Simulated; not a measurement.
# TmPd2Si2, PBE: a self-consistent calculation at fixed positions

Program: an electronic-structure code (development build), plane waves with its own PAW datasets. The cell matches entry 1538946 of the Crystallography Open Database, at 1.019 times its volume per atom.

## Input

Lengths are in Å, energies in eV and positions fractional. Keys for the starting density, mixing and convergence are left out.

```yaml
crystal:
  lattice:
    - [0.0, 4.124123, 0.0]
    - [4.124123, 0.0, 0.0]
    - [2.062062, 2.062062, -4.972497]
  atoms:
    - { symbol: Tm, position: [0.0, 0.0, 0.0] }
    - { symbol: Pd, position: [0.75, 0.25, 0.5] }
    - { symbol: Pd, position: [0.25, 0.75, 0.5] }
    - { symbol: Si, position: [0.375, 0.375, 0.25] }
    - { symbol: Si, position: [0.625, 0.625, 0.75] }
kpoints:
  mp_grid: { grid: [5, 5, 4], shift: [0.5, 0.5, 0.0] }
magnetization:
  spin_polarized: false
scf:
  occupations: { method: fermi_dirac }
  lower_state_search: "off"
hamiltonian:
  pseudopotentials: { kind: paw }
  xc: pbe
basis:
  ecutwfc: 420
```

## Result

- Free energy: -28132.9167 eV per cell, -5626.5833 eV per atom (its zero depends on the PAW datasets)
- Energy extrapolated to zero smearing: -28132.6938 eV per cell
- Valence electrons: 67
- k-points at the start of the run: 33
- Spin: not polarised

Electrons near each atom are the smooth valence density's integral over a sphere (radii in Å: Tm 1.40, Pd 1.40, Si 1.40). The spheres may overlap, only waves up to 11 Å⁻¹ are summed, and the values aren't ionic charges.

| Atom | Electrons |
|---|---|
| Tm 1 | 20.84 |
| Pd 2 | 17.69 |
| Pd 3 | 17.69 |
| Si 4 | 3.77 |
| Si 5 | 3.77 |

Long-wave Fourier components of the smooth valence density, as its integral over the cell times exp(-iG·r), in electrons:

| h k l | d, Å | Re | Im |
|---|---|---|---|
| 0 0 1 | 4.973 | -10.8 | 0.00 |
| 0 1 1 | 3.809 | 15.2 | 0.00 |
| 1 0 1 | 3.809 | 15.2 | 0.00 |
| 0 1 0 | 3.809 | 15.2 | 0.00 |
| 1 0 0 | 3.809 | 15.2 | 0.00 |
| 1 1 1 | 2.916 | -5.32 | 0.00 |
| 1 -1 0 | 2.916 | -5.32 | 0.00 |
| 0 1 2 | 2.584 | 15.2 | 0.00 |
| 1 0 2 | 2.584 | 15.2 | 0.00 |
| 0 1 -1 | 2.584 | 15.2 | 0.00 |
| 1 0 -1 | 2.584 | 15.2 | 0.00 |
| 1 1 0 | 2.515 | 33.8 | 0.00 |
| 1 1 2 | 2.515 | 33.8 | 0.00 |
| 1 -1 1 | 2.515 | 33.8 | 0.00 |

This state isn't known to be the ground state.
